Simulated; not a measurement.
# Cd2Br2O4H8, a composed functional: a self-consistent calculation at fixed positions

Program: an electronic-structure code (development build), plane waves with its own PAW datasets. The cell is a known structure type with other elements put in, then strained and with its atoms displaced. It was generated, and needn't be a real material.

## Input

Lengths are in Å, energies in eV and positions fractional. Keys for the starting density, mixing and convergence are left out.

```yaml
crystal:
  lattice:
    - [5.843066, -0.011273, -0.016591]
    - [-2.920958, 6.323865, -0.024893]
    - [-1.030334, -3.059312, 6.210267]
  atoms:
    - { symbol: Cd, position: [0.130877, 0.87585, 0.225633] }
    - { symbol: Cd, position: [0.864711, 0.121715, 0.777746] }
    - { symbol: Br, position: [0.815153, 0.639497, 0.478527] }
    - { symbol: Br, position: [0.187682, 0.361323, 0.516996] }
    - { symbol: O, position: [0.378693, 0.512593, 0.288279] }
    - { symbol: O, position: [0.615953, 0.484739, 0.709787] }
    - { symbol: O, position: [0.215485, 0.720835, 0.710463] }
    - { symbol: O, position: [0.784207, 0.283504, 0.289074] }
    - { symbol: H, position: [0.382742, 0.849357, 0.734222] }
    - { symbol: H, position: [0.616769, 0.150922, 0.266534] }
    - { symbol: H, position: [0.212012, 0.741754, 0.847841] }
    - { symbol: H, position: [0.792721, 0.252387, 0.151002] }
    - { symbol: H, position: [0.270454, 0.374092, 0.15151] }
    - { symbol: H, position: [0.72462, 0.621661, 0.849222] }
    - { symbol: H, position: [0.348061, 0.632775, 0.281123] }
    - { symbol: H, position: [0.651658, 0.367376, 0.713556] }
kpoints:
  mp_grid: { grid: [4, 3, 3], shift: [0.0, 0.5, 0.0] }
magnetization:
  spin_polarized: false
scf:
  occupations: { method: gaussian, width: 0.1282 }
  lower_state_search: "off"
hamiltonian:
  pseudopotentials: { kind: paw }
  xc: { exchange: b88, correlation: lyp }
basis:
  ecutwfc: 420
```

## Result

- Free energy: -24525.5401 eV per cell, -1532.8463 eV per atom (its zero depends on the PAW datasets)
- Energy extrapolated to zero smearing: -24525.5107 eV per cell
- Valence electrons: 86
- k-points at the start of the run: 19
- Spin: not polarised

Electrons near each atom are the smooth valence density's integral over a sphere (radii in Å: Cd 1.40, Br 1.40, O 0.95, H 0.66). The spheres may overlap, only waves up to 11 Å⁻¹ are summed, and the values aren't ionic charges.

| Atom | Electrons |
|---|---|
| Cd 1 | 18.64 |
| Cd 2 | 18.64 |
| Br 3 | 6.05 |
| Br 4 | 6.04 |
| O 5 | 6.02 |
| O 6 | 6.03 |
| O 7 | 6.05 |
| O 8 | 6.03 |
| H 9 | 1.11 |
| H 10 | 1.06 |
| H 11 | 1.17 |
| H 12 | 1.16 |
| H 13 | 1.06 |
| H 14 | 1.04 |
| H 15 | 1.12 |
| H 16 | 1.15 |

Long-wave Fourier components of the smooth valence density, as its integral over the cell times exp(-iG·r), in electrons:

| h k l | d, Å | Re | Im |
|---|---|---|---|
| 0 0 1 | 6.191 | -9.59 | -0.24 |
| 0 1 0 | 5.652 | 3.65 | 0.14 |
| 0 1 -1 | 5.604 | 0.40 | -0.60 |
| 1 -1 0 | 5.299 | -2.14 | -0.10 |
| 1 0 0 | 4.982 | 19.5 | 0.13 |
| 1 0 -1 | 4.754 | 22.1 | 0.91 |
| 1 -1 1 | 4.142 | -26.5 | 0.25 |
| 1 -1 -1 | 3.919 | 19.1 | 0.63 |
| 0 1 1 | 3.472 | 21.2 | 0.12 |
| 0 1 -2 | 3.439 | -21.1 | -0.68 |
| 1 1 -1 | 3.410 | 5.90 | -0.16 |
| 1 0 1 | 3.361 | -16.0 | -0.19 |
| 1 -2 1 | 3.321 | -34.9 | 0.07 |
| 1 -2 0 | 3.270 | -32.0 | 0.13 |

This state isn't known to be the ground state.
